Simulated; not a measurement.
# Tb2Pt6, PBE +U: a self-consistent calculation at fixed positions

Program: an electronic-structure code (development build), plane waves with its own PAW datasets. The cell matches entry 2310231 of the Crystallography Open Database, at 1.050 times its volume per atom.

## Input

Lengths are in Å, energies in eV and positions fractional. Keys for the starting density, mixing and convergence are left out.

```yaml
crystal:
  lattice:
    - [4.15070722, 4.15070722, 0.0]
    - [4.15070722, -4.15070722, 0.0]
    - [0.0, 0.0, 4.15070722]
  atoms:
    - { symbol: Tb, position: [0.0, 0.0, 0.0], spin: 6.0 }
    - { symbol: Tb, position: [0.5, 0.5, 0.0], spin: -6.0 }
    - { symbol: Pt, position: [0.25, 0.75, 0.5], spin: 0.0 }
    - { symbol: Pt, position: [0.75, 0.25, 0.5], spin: 0.0 }
    - { symbol: Pt, position: [0.25, 0.25, 0.5], spin: 0.0 }
    - { symbol: Pt, position: [0.75, 0.75, 0.5], spin: 0.0 }
    - { symbol: Pt, position: [0.0, 0.5, 0.0], spin: 0.0 }
    - { symbol: Pt, position: [0.5, 0.0, 0.0], spin: 0.0 }
kpoints:
  mp_grid: { grid: [3, 3, 4], shift: [0.0, 0.0, 0.5] }
magnetization:
  spin_polarized: true
scf:
  occupations: { method: fermi_dirac }
hamiltonian:
  pseudopotentials: { kind: paw }
  xc: pbe
  hubbard:
    projectors: all-electron-ortho-atomic
    sites: [{ species: Tb, l: f, u_eff: 5.82 }]
basis:
  ecutwfc: 420
```

## Result

- Free energy: -95032.6439 eV per cell, -11879.0805 eV per atom (its zero depends on the PAW datasets)
- Energy extrapolated to zero smearing: -95032.5691 eV per cell
- Valence electrons: 146
- k-points at the start of the run: 6
- Spin: collinear
- Total spin moment of the cell: about 0.0 μB

Electrons near each atom are the smooth valence density's integral over a sphere (radii in Å: Tb 1.40, Pt 1.40). The spheres may overlap, only waves up to 11 Å⁻¹ are summed, and the values aren't ionic charges. The spin moments are the program's own, from other spheres that don't overlap.

| Atom | Electrons | Spin moment, μB |
|---|---|---|
| Tb 1 | 16.90 | 6.02 |
| Tb 2 | 16.90 | -6.02 |
| Pt 3 | 16.95 | 0.00 |
| Pt 4 | 16.95 | 0.00 |
| Pt 5 | 16.95 | 0.00 |
| Pt 6 | 16.95 | 0.00 |
| Pt 7 | 16.96 | 0.00 |
| Pt 8 | 16.96 | 0.00 |

Long-wave Fourier components of the smooth valence density, as its integral over the cell times exp(-iG·r), in electrons:

| h k l | d, Å | Re | Im |
|---|---|---|---|
| 0 0 1 | 4.151 | 0.95 | 0.00 |
| 1 1 0 | 4.151 | 0.92 | 0.00 |
| 1 -1 0 | 4.151 | 0.92 | 0.00 |
| 0 2 0 | 2.935 | 1.30 | 0.00 |
| 1 1 1 | 2.935 | 1.31 | 0.00 |
| 1 1 -1 | 2.935 | 1.31 | 0.00 |
| 1 -1 1 | 2.935 | 1.31 | 0.00 |
| 1 -1 -1 | 2.935 | 1.31 | 0.00 |
| 2 0 0 | 2.935 | 1.30 | 0.00 |
| 0 2 1 | 2.396 | 69.1 | 0.00 |
| 0 2 -1 | 2.396 | 69.1 | 0.00 |
| 2 0 1 | 2.396 | 69.1 | 0.00 |
| 2 0 -1 | 2.396 | 69.1 | 0.00 |
| 0 0 2 | 2.075 | 56.5 | 0.00 |

This state isn't known to be the ground state. An open f shell has many self-consistent states, and a run often ends in a higher one.
